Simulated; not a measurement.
# La4Sb4Au4, r2SCAN: a self-consistent calculation at fixed positions

Program: an electronic-structure code (development build), plane waves with its own PAW datasets. The cell is strained, with displaced atoms. It was generated, and needn't be a real material.

## Input

Lengths are in Å, energies in eV and positions fractional. Keys for the starting density, mixing and convergence are left out.

```yaml
crystal:
  lattice:
    - [2.33976, 3.957742, 0.124131]
    - [-2.356072, 3.967154, 0.040058]
    - [0.305076, 0.343984, 16.864553]
  atoms:
    - { symbol: La, position: [0.996294, 0.999176, 0.999227] }
    - { symbol: La, position: [0.999835, 0.997101, 0.498887] }
    - { symbol: Sb, position: [0.353242, 0.331154, 0.112271] }
    - { symbol: Sb, position: [0.660092, 0.674467, 0.612697] }
    - { symbol: Sb, position: [0.315683, 0.346973, 0.385137] }
    - { symbol: Sb, position: [0.672508, 0.663966, 0.884367] }
    - { symbol: Au, position: [0.340245, 0.321166, 0.654663] }
    - { symbol: Au, position: [0.666043, 0.660397, 0.158883] }
    - { symbol: Au, position: [0.330434, 0.351026, 0.844349] }
    - { symbol: Au, position: [0.672516, 0.663158, 0.341101] }
    - { symbol: La, position: [0.991354, 0.009284, 0.249161] }
    - { symbol: La, position: [0.984726, 0.004497, 0.75411] }
kpoints:
  mp_grid: { grid: [5, 5, 1], shift: [0.5, 0.5, 0.0] }
magnetization:
  spin_polarized: false
scf:
  occupations: { method: cold, width: 0.1454 }
  lower_state_search: "off"
hamiltonian:
  pseudopotentials: { kind: paw }
  xc: r2scan
basis:
  ecutwfc: 500
```

## Result

- Free energy: -103722.1569 eV per cell, -8643.5131 eV per atom (its zero depends on the PAW datasets)
- Energy extrapolated to zero smearing: -103722.1605 eV per cell
- Valence electrons: 180
- k-points at the start of the run: 13
- Spin: not polarised

Electrons near each atom are the smooth valence density's integral over a sphere (radii in Å: La 1.40, Sb 1.40, Au 1.40). The spheres may overlap, only waves up to 11 Å⁻¹ are summed, and the values aren't ionic charges.

| Atom | Electrons |
|---|---|
| La 1 | 8.15 |
| La 2 | 8.15 |
| Sb 3 | 13.27 |
| Sb 4 | 13.27 |
| Sb 5 | 13.28 |
| Sb 6 | 13.30 |
| Au 7 | 17.97 |
| Au 8 | 17.99 |
| Au 9 | 18.02 |
| Au 10 | 18.00 |
| La 11 | 8.22 |
| La 12 | 8.21 |

Long-wave Fourier components of the smooth valence density, as its integral over the cell times exp(-iG·r), in electrons:

| h k l | d, Å | Re | Im |
|---|---|---|---|
| 0 0 1 | 16.846 | 0.21 | -0.43 |
| 0 0 2 | 8.423 | -20.2 | 0.65 |
| 0 0 3 | 5.615 | -0.87 | 2.09 |
| 0 0 4 | 4.211 | -58.6 | -1.99 |
| 0 1 0 | 4.047 | -28.6 | 0.12 |
| 1 0 0 | 4.029 | -27.1 | 1.64 |
| 1 0 1 | 3.965 | 15.9 | 0.43 |
| 1 1 0 | 3.960 | -25.4 | 1.41 |
| 0 1 -1 | 3.944 | -17.0 | -1.33 |
| 0 1 1 | 3.926 | 15.0 | 0.88 |
| 1 1 1 | 3.891 | -14.9 | 0.79 |
| 1 0 -1 | 3.873 | -17.3 | 1.37 |
| 1 1 -1 | 3.820 | 19.5 | 1.27 |
| 1 0 2 | 3.710 | 8.56 | 2.28 |

This state isn't known to be the ground state.
